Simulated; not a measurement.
# K2GaF6, PBE: a self-consistent calculation at fixed positions

Program: an electronic-structure code (development build), plane waves with its own PAW datasets. The cell is a crystal's, with a point defect. It was generated, and needn't be a real material.

## Input

Lengths are in Å, energies in eV and positions fractional. Keys for the starting density, mixing and convergence are left out.

```yaml
crystal:
  lattice:
    - [0.052791, 4.346954, 4.363564]
    - [4.384935, 0.035052, 4.381303]
    - [4.399554, 4.379311, 0.020434]
  atoms:
    - { symbol: K, position: [0.256014, 0.245497, 0.251794] }
    - { symbol: K, position: [0.994348, 0.00973, 0.99948] }
    - { symbol: Ga, position: [0.500651, 0.510077, 0.492983] }
    - { symbol: F, position: [0.708143, 0.287541, 0.290613] }
    - { symbol: F, position: [0.292108, 0.7092, 0.288894] }
    - { symbol: F, position: [0.290044, 0.708958, 0.707827] }
    - { symbol: F, position: [0.70694, 0.2898, 0.706] }
    - { symbol: F, position: [0.302273, 0.283795, 0.700611] }
    - { symbol: F, position: [0.713018, 0.702822, 0.295279] }
kpoints:
  mp_grid: { grid: [4, 4, 4], shift: [0.0, 0.5, 0.0] }
magnetization:
  spin_polarized: false
scf:
  occupations: { method: fermi_dirac }
  lower_state_search: "off"
hamiltonian:
  pseudopotentials: { kind: paw }
  xc: pbe
basis:
  ecutwfc: 420
```

## Result

- Free energy: -11713.2071 eV per cell, -1301.4675 eV per atom (its zero depends on the PAW datasets)
- Energy extrapolated to zero smearing: -11713.0631 eV per cell
- Valence electrons: 73
- k-points at the start of the run: 32
- Spin: not polarised

Electrons near each atom are the smooth valence density's integral over a sphere (radii in Å: K 1.40, Ga 1.40, F 0.96). The spheres may overlap, only waves up to 11 Å⁻¹ are summed, and the values aren't ionic charges.

| Atom | Electrons |
|---|---|
| K 1 | 7.79 |
| K 2 | 7.90 |
| Ga 3 | 14.39 |
| F 4 | 6.67 |
| F 5 | 6.70 |
| F 6 | 6.70 |
| F 7 | 6.68 |
| F 8 | 6.66 |
| F 9 | 6.72 |

Long-wave Fourier components of the smooth valence density, as its integral over the cell times exp(-iG·r), in electrons:

| h k l | d, Å | Re | Im |
|---|---|---|---|
| 1 1 1 | 5.074 | -13.5 | 6.83 |
| 0 0 1 | 5.042 | -14.5 | -7.46 |
| 0 1 0 | 5.019 | -13.4 | -6.76 |
| 1 0 0 | 4.992 | -14.5 | -6.40 |
| 0 1 1 | 4.365 | 24.6 | 0.07 |
| 1 1 0 | 4.362 | 24.8 | -0.45 |
| 1 0 1 | 4.345 | 24.7 | 0.47 |
| 1 1 2 | 3.104 | 11.3 | -0.48 |
| 1 2 1 | 3.099 | 11.0 | -1.72 |
| 2 1 1 | 3.079 | 11.3 | -0.03 |
| 0 1 -1 | 3.078 | 11.3 | -1.20 |
| 1 0 -1 | 3.072 | 11.5 | 0.00 |
| 1 -1 0 | 3.056 | 11.0 | -0.24 |
| 1 2 2 | 2.649 | -1.74 | -4.44 |

This state isn't known to be the ground state.
